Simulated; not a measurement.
# S4GaInCd, Hartree-Fock: a self-consistent calculation at fixed positions

Program: an electronic-structure code (development build), plane waves with its own PAW datasets. The cell is strained, with displaced atoms. It was generated, and needn't be a real material.

## Input

Lengths are in Å, energies in eV and positions fractional. Keys for the starting density, mixing and convergence are left out.

```yaml
crystal:
  lattice:
    - [3.766906, -0.027783, 0.005593]
    - [-1.907513, 3.320432, -0.013542]
    - [0.018178, -0.04033, 12.348886]
  atoms:
    - { symbol: S, position: [0.976615, 0.953301, 0.343545] }
    - { symbol: S, position: [0.339723, 0.651425, 0.106753] }
    - { symbol: Ga, position: [0.342063, 0.669873, 0.288264] }
    - { symbol: In, position: [0.320057, 0.660252, 0.807223] }
    - { symbol: Cd, position: [0.995891, 0.9964, 0.537008] }
    - { symbol: S, position: [0.630474, 0.309493, 0.914642] }
    - { symbol: S, position: [0.369665, 0.694647, 0.613211] }
kpoints:
  mp_grid: { grid: [3, 3, 1], shift: [0, 0, 0] }
magnetization:
  spin_polarized: false
scf:
  occupations: { method: fermi_dirac }
hamiltonian:
  pseudopotentials: { kind: paw }
  xc: hf
basis:
  ecutwfc: 420
```

## Result

The hybrid ran on the mesh above. Its free energy and density were then corrected to a 6×5×2 mesh, by adding the change that a PBE run showed between the two meshes.

- Free energy: -21033.2862 eV per cell, -3004.7552 eV per atom (its zero depends on the PAW datasets)
- Valence electrons: 70
- k-points at the start of the run: 5
- Spin: not polarised

Electrons near each atom are the smooth valence density's integral over a sphere (radii in Å: S 1.32, Ga 1.40, In 1.40, Cd 1.40). The spheres may overlap, only waves up to 11 Å⁻¹ are summed, and the values aren't ionic charges.

| Atom | Electrons |
|---|---|
| S 1 | 5.65 |
| S 2 | 5.25 |
| Ga 3 | 12.31 |
| In 4 | 11.40 |
| Cd 5 | 19.09 |
| S 6 | 5.19 |
| S 7 | 5.74 |

Long-wave Fourier components of the smooth valence density, as its integral over the cell times exp(-iG·r), in electrons:

| h k l | d, Å | Re | Im |
|---|---|---|---|
| 0 0 1 | 12.349 | -15.3 | 2.05 |
| 0 0 2 | 6.174 | -0.20 | 3.24 |
| 0 0 3 | 4.116 | -9.97 | 16.2 |
| 0 1 0 | 3.306 | 4.39 | 19.0 |
| 1 -1 0 | 3.294 | 4.72 | 17.6 |
| 1 0 0 | 3.252 | 2.96 | -16.9 |
| 0 1 -1 | 3.199 | -20.5 | -4.11 |
| 0 1 1 | 3.189 | -13.6 | -1.84 |
| 1 -1 1 | 3.187 | -13.9 | -1.41 |
| 1 -1 -1 | 3.178 | -19.3 | -1.75 |
| 1 0 -1 | 3.146 | -14.5 | -0.89 |
| 1 0 1 | 3.145 | -18.2 | 1.46 |
| 0 0 4 | 3.087 | 5.26 | -27.9 |
| 0 1 -2 | 2.922 | 18.7 | -5.03 |

This state isn't known to be the ground state.
